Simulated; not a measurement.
# AgHg2Ti, a composed functional: a self-consistent calculation at fixed positions

Program: an electronic-structure code (development build), plane waves with its own PAW datasets. The cell matches entry 1509376 of the Crystallography Open Database, at 1.026 times its volume per atom.

## Input

Lengths are in Å, energies in eV and positions fractional. Keys for the starting density, mixing and convergence are left out.

```yaml
crystal:
  lattice:
    - [4.185951, 0.0, 0.0]
    - [0.0, 4.185951, 0.0]
    - [0.0, 0.0, 4.095171]
  atoms:
    - { symbol: Ag, position: [0.0, 0.0, 0.0] }
    - { symbol: Hg, position: [0.0, 0.5, 0.5] }
    - { symbol: Hg, position: [0.5, 0.0, 0.5] }
    - { symbol: Ti, position: [0.5, 0.5, 0.0] }
kpoints:
  mp_grid: { grid: [3, 3, 3], shift: [0, 0, 0] }
magnetization:
  spin_polarized: false
scf:
  occupations: { method: fermi_dirac }
hamiltonian:
  pseudopotentials: { kind: paw }
  xc:
    exchange: pbe
    correlation: pbe
    exx: { coeff: 0.193, omega: 0.159 }
basis:
  ecutwfc: 420
```

## Result

The hybrid ran on the mesh above. Its free energy and density were then corrected to a 4×4×5 mesh, by adding the change that a PBE run showed between the two meshes.

- Free energy: -37723.4275 eV per cell, -9430.8569 eV per atom (its zero depends on the PAW datasets)
- Valence electrons: 71
- k-points at the start of the run: 6
- Spin: not polarised

Electrons near each atom are the smooth valence density's integral over a sphere (radii in Å: Ag 1.40, Hg 1.40, Ti 1.40). The spheres may overlap, only waves up to 11 Å⁻¹ are summed, and the values aren't ionic charges.

| Atom | Electrons |
|---|---|
| Ag 1 | 18.21 |
| Hg 2 | 18.78 |
| Hg 3 | 18.78 |
| Ti 4 | 10.65 |

Long-wave Fourier components of the smooth valence density, as its integral over the cell times exp(-iG·r), in electrons:

| h k l | d, Å | Re | Im |
|---|---|---|---|
| 0 1 0 | 4.186 | 6.26 | 0.00 |
| 1 0 0 | 4.186 | 6.26 | 0.00 |
| 0 0 1 | 4.095 | -6.67 | 0.00 |
| 1 1 0 | 2.960 | -5.12 | 0.00 |
| 1 -1 0 | 2.960 | -5.12 | 0.00 |
| 0 1 1 | 2.927 | 5.40 | 0.00 |
| 0 1 -1 | 2.927 | 5.40 | 0.00 |
| 1 0 1 | 2.927 | 5.40 | 0.00 |
| 1 0 -1 | 2.927 | 5.40 | 0.00 |
| 1 1 1 | 2.399 | 36.1 | 0.00 |
| 1 1 -1 | 2.399 | 36.1 | 0.00 |
| 1 -1 1 | 2.399 | 36.1 | 0.00 |
| 1 -1 -1 | 2.399 | 36.1 | 0.00 |
| 0 2 0 | 2.093 | 30.6 | 0.00 |

This state isn't known to be the ground state.
